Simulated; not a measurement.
# SOCH4, PBE: a self-consistent calculation at fixed positions

Program: an electronic-structure code (development build), plane waves with its own PAW datasets. The system is an isolated atom, molecule or cluster in a periodic box.

## Input

Lengths are in Å, energies in eV and positions fractional. Keys for the starting density, mixing and convergence are left out.

```yaml
crystal:
  lattice:
    - [9.194173, 0.0, 0.0]
    - [0.0, 10.634569, 0.0]
    - [0.0, 0.0, 9.821089]
  atoms:
    - { symbol: S, position: [0.476818378, 0.407752755, 0.619834335] }
    - { symbol: O, position: [0.406087704, 0.519725515, 0.517468203] }
    - { symbol: C, position: [0.525146658, 0.578669932, 0.444166424] }
    - { symbol: H, position: [0.565266339, 0.351085291, 0.530624984] }
    - { symbol: H, position: [0.593912296, 0.619606211, 0.517174312] }
    - { symbol: H, position: [0.583086619, 0.509907952, 0.384551579] }
    - { symbol: H, position: [0.476511432, 0.648914709, 0.380165665] }
kpoints:
  mp_grid: { grid: [1, 1, 1], shift: [0.0, 0.0, 0.0] }
magnetization:
  spin_polarized: true
scf:
  occupations: { method: fermi_dirac }
hamiltonian:
  pseudopotentials: { kind: paw }
  xc: pbe
total_charge: 1
basis:
  ecutwfc: 420
```

## Result

- Free energy: -1776.0598 eV per cell, -253.7228 eV per atom (its zero depends on the PAW datasets)
- Energy extrapolated to zero smearing: -1776.0584 eV per cell
- Valence electrons: 19
- k-points at the start of the run: 1
- Spin: collinear
- Total spin moment of the cell: about 1.0 μB

Electrons near each atom are the smooth valence density's integral over a sphere (radii in Å: S 1.32, O 0.95, C 1.06, H 0.66). The spheres may overlap, only waves up to 11 Å⁻¹ are summed, and the values aren't ionic charges. The spin moments are the program's own, from other spheres that don't overlap.

| Atom | Electrons | Spin moment, μB |
|---|---|---|
| S 1 | 5.56 | 0.10 |
| O 2 | 5.72 | 0.21 |
| C 3 | 4.76 | 0.00 |
| H 4 | 0.76 | 0.00 |
| H 5 | 0.92 | 0.01 |
| H 6 | 0.88 | 0.01 |
| H 7 | 0.88 | 0.00 |

Long-wave Fourier components of the smooth valence density, as its integral over the cell times exp(-iG·r), in electrons:

| h k l | d, Å | Re | Im |
|---|---|---|---|
| 0 1 0 | 10.635 | -16.0 | 0.39 |
| 0 0 1 | 9.821 | -16.0 | 1.92 |
| 1 0 0 | 9.194 | -16.5 | -2.29 |
| 0 1 1 | 7.215 | 16.4 | -2.40 |
| 0 1 -1 | 7.215 | 10.8 | 0.66 |
| 1 1 0 | 6.955 | 13.6 | 2.02 |
| 1 -1 0 | 6.955 | 14.1 | 2.61 |
| 1 0 1 | 6.712 | 14.9 | 0.45 |
| 1 0 -1 | 6.712 | 12.7 | 3.74 |
| 1 1 1 | 5.676 | -15.2 | -0.28 |
| 1 1 -1 | 5.676 | -7.91 | -2.62 |
| 1 -1 1 | 5.676 | -10.2 | -1.46 |
| 1 -1 -1 | 5.676 | -13.5 | -4.35 |
| 0 2 0 | 5.317 | 9.24 | -1.13 |

This state isn't known to be the ground state.
